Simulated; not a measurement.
# Fe2C2O6, r2SCAN: a self-consistent calculation at fixed positions

Program: an electronic-structure code (development build), plane waves with its own PAW datasets. The cell is strained, with displaced atoms. It was generated, and needn't be a real material.

## Input

Lengths are in Å, energies in eV and positions fractional. Keys for the starting density, mixing and convergence are left out.

```yaml
crystal:
  lattice:
    - [2.12065, 3.70187, 0.009735]
    - [-2.162132, 3.72582, 0.098992]
    - [-2.235374, 1.311156, 4.214334]
  atoms:
    - { symbol: Fe, position: [0.991846, 0.009885, 0.993484] }
    - { symbol: Fe, position: [0.502461, 0.005157, 0.500086] }
    - { symbol: C, position: [0.257269, 0.488148, 0.751594] }
    - { symbol: C, position: [0.749556, 0.496794, 0.251258] }
    - { symbol: O, position: [0.538185, 0.208598, 0.755236] }
    - { symbol: O, position: [0.249533, 0.789013, 0.746401] }
    - { symbol: O, position: [0.954766, 0.500016, 0.752084] }
    - { symbol: O, position: [0.466921, 0.783529, 0.252318] }
    - { symbol: O, position: [0.754279, 0.214208, 0.251081] }
    - { symbol: O, position: [0.038734, 0.505897, 0.241835] }
kpoints:
  mp_grid: { grid: [5, 6, 4], shift: [0.0, 0.5, 0.5] }
magnetization:
  spin_polarized: true
  magnetic_field: 5.74
scf:
  occupations: { method: fermi_dirac }
hamiltonian:
  pseudopotentials: { kind: paw }
  xc: r2scan
basis:
  ecutwfc: 500
```

## Result

- Free energy: -12880.0354 eV per cell, -1288.0035 eV per atom (its zero depends on the PAW datasets)
- Energy extrapolated to zero smearing: -12880.0351 eV per cell
- Valence electrons: 76
- k-points at the start of the run: 60
- Spin: collinear, with every site's spin moment under 0.01 μB

Electrons near each atom are the smooth valence density's integral over a sphere (radii in Å: Fe 1.40, C 1.06, O 0.95). The spheres may overlap, only waves up to 11 Å⁻¹ are summed, and the values aren't ionic charges.

| Atom | Electrons |
|---|---|
| Fe 1 | 17.90 |
| Fe 2 | 17.81 |
| C 3 | 6.60 |
| C 4 | 6.78 |
| O 5 | 6.31 |
| O 6 | 6.18 |
| O 7 | 6.24 |
| O 8 | 6.23 |
| O 9 | 6.28 |
| O 10 | 6.25 |

Long-wave Fourier components of the smooth valence density, as its integral over the cell times exp(-iG·r), in electrons:

| h k l | d, Å | Re | Im |
|---|---|---|---|
| 0 0 1 | 4.148 | 0.27 | 0.54 |
| 0 1 1 | 3.619 | -0.03 | 0.18 |
| 1 1 0 | 3.530 | 0.03 | 0.22 |
| 1 0 0 | 3.519 | -0.06 | 1.16 |
| 1 1 1 | 3.230 | 14.3 | -0.12 |
| 1 0 -1 | 3.205 | 14.8 | 0.20 |
| 0 1 0 | 3.127 | 14.3 | -1.09 |
| 0 1 2 | 2.449 | 27.8 | 0.14 |
| 1 0 1 | 2.354 | 26.5 | 0.62 |
| 1 1 -1 | 2.351 | 25.8 | -0.54 |
| 1 2 1 | 2.152 | 11.2 | -0.73 |
| 1 -1 -1 | 2.140 | 11.2 | 0.73 |
| 2 1 0 | 2.133 | 12.1 | -0.26 |
| 1 1 2 | 2.095 | -0.10 | 1.37 |

This state isn't known to be the ground state.
